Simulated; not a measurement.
# V2P2Na2O10, PBE: a self-consistent calculation at fixed positions

Program: an electronic-structure code (development build), plane waves with its own PAW datasets. The cell matches entry 1001468 of the Crystallography Open Database, at 1.046 times its volume per atom.

## Input

Lengths are in Å, energies in eV and positions fractional. Keys for the starting density, mixing and convergence are left out.

```yaml
crystal:
  lattice:
    - [6.62711699, 0.0, 0.0]
    - [0.0, 8.59071096, 0.0]
    - [-3.0822549, 0.0, 6.53916275]
  atoms:
    - { symbol: V, position: [0.7464, 0.2617, 0.0285] }
    - { symbol: V, position: [0.2536, 0.7617, 0.9715] }
    - { symbol: P, position: [0.2495, 0.4344, 0.2487] }
    - { symbol: P, position: [0.7505, 0.9344, 0.7513] }
    - { symbol: Na, position: [0.2473, 0.4129, 0.7167] }
    - { symbol: Na, position: [0.7527, 0.9129, 0.2833] }
    - { symbol: O, position: [0.7486, 0.1793, 0.7472] }
    - { symbol: O, position: [0.2514, 0.6793, 0.2528] }
    - { symbol: O, position: [0.8479, 0.0392, 0.1301] }
    - { symbol: O, position: [0.1521, 0.5392, 0.8699] }
    - { symbol: O, position: [0.0612, 0.3282, 0.0919] }
    - { symbol: O, position: [0.9388, 0.8282, 0.9081] }
    - { symbol: O, position: [0.6439, 0.463, 0.8664] }
    - { symbol: O, position: [0.3561, 0.963, 0.1336] }
    - { symbol: O, position: [0.4282, 0.1793, 0.8994] }
    - { symbol: O, position: [0.5718, 0.6793, 0.1006] }
kpoints:
  mp_grid: { grid: [3, 2, 3], shift: [0.0, 0.5, 0.0] }
magnetization:
  spin_polarized: true
scf:
  occupations: { method: gaussian, width: 0.0145 }
hamiltonian:
  pseudopotentials: { kind: paw }
  xc: pbe
basis:
  ecutwfc: 420
```

## Result

- Free energy: -15967.7069 eV per cell, -997.9817 eV per atom (its zero depends on the PAW datasets)
- Energy extrapolated to zero smearing: -15967.7069 eV per cell
- Valence electrons: 114
- k-points at the start of the run: 5
- Spin: collinear
- Total spin moment of the cell: about 2.0 μB

Electrons near each atom are the smooth valence density's integral over a sphere (radii in Å: V 1.40, P 1.39, Na 1.40, O 0.95). The spheres may overlap, only waves up to 11 Å⁻¹ are summed, and the values aren't ionic charges. The spin moments are the program's own, from other spheres that don't overlap.

| Atom | Electrons | Spin moment, μB |
|---|---|---|
| V 1 | 12.14 | -0.64 |
| V 2 | 12.14 | -0.64 |
| P 3 | 5.07 | -0.01 |
| P 4 | 5.07 | -0.01 |
| Na 5 | 8.71 | 0.00 |
| Na 6 | 8.71 | 0.00 |
| O 7 | 5.38 | 0.05 |
| O 8 | 5.38 | 0.05 |
| O 9 | 5.48 | 0.23 |
| O 10 | 5.48 | 0.23 |
| O 11 | 5.75 | 0.00 |
| O 12 | 5.75 | 0.00 |
| O 13 | 5.34 | 0.64 |
| O 14 | 5.34 | 0.64 |
| O 15 | 5.33 | 0.75 |
| O 16 | 5.33 | 0.75 |

Long-wave Fourier components of the smooth valence density, as the integral over the cell of the density times exp(-iG·r), in electrons:

| h k l | d, Å | Re | Im |
|---|---|---|---|
| 0 0 1 | 6.539 | 53.3 | 0.00 |
| 1 0 0 | 5.995 | -0.72 | 0.00 |
| 1 0 -1 | 5.826 | -1.73 | 0.00 |
| 0 1 1 | 5.203 | 12.3 | -12.6 |
| 0 1 -1 | 5.203 | -12.3 | 12.6 |
| 1 1 0 | 4.916 | 16.3 | 22.2 |
| 1 -1 0 | 4.916 | -16.3 | 22.2 |
| 1 1 -1 | 4.822 | 30.3 | -4.00 |
| 1 -1 -1 | 4.822 | -30.3 | -4.00 |
| 0 2 0 | 4.295 | -9.20 | 11.8 |
| 1 0 1 | 3.702 | 3.48 | 0.00 |
| 0 2 1 | 3.590 | -16.5 | 0.51 |
| 0 2 -1 | 3.590 | -16.5 | 0.51 |
| 1 0 -2 | 3.584 | -1.68 | 0.00 |

This state isn't known to be the ground state.
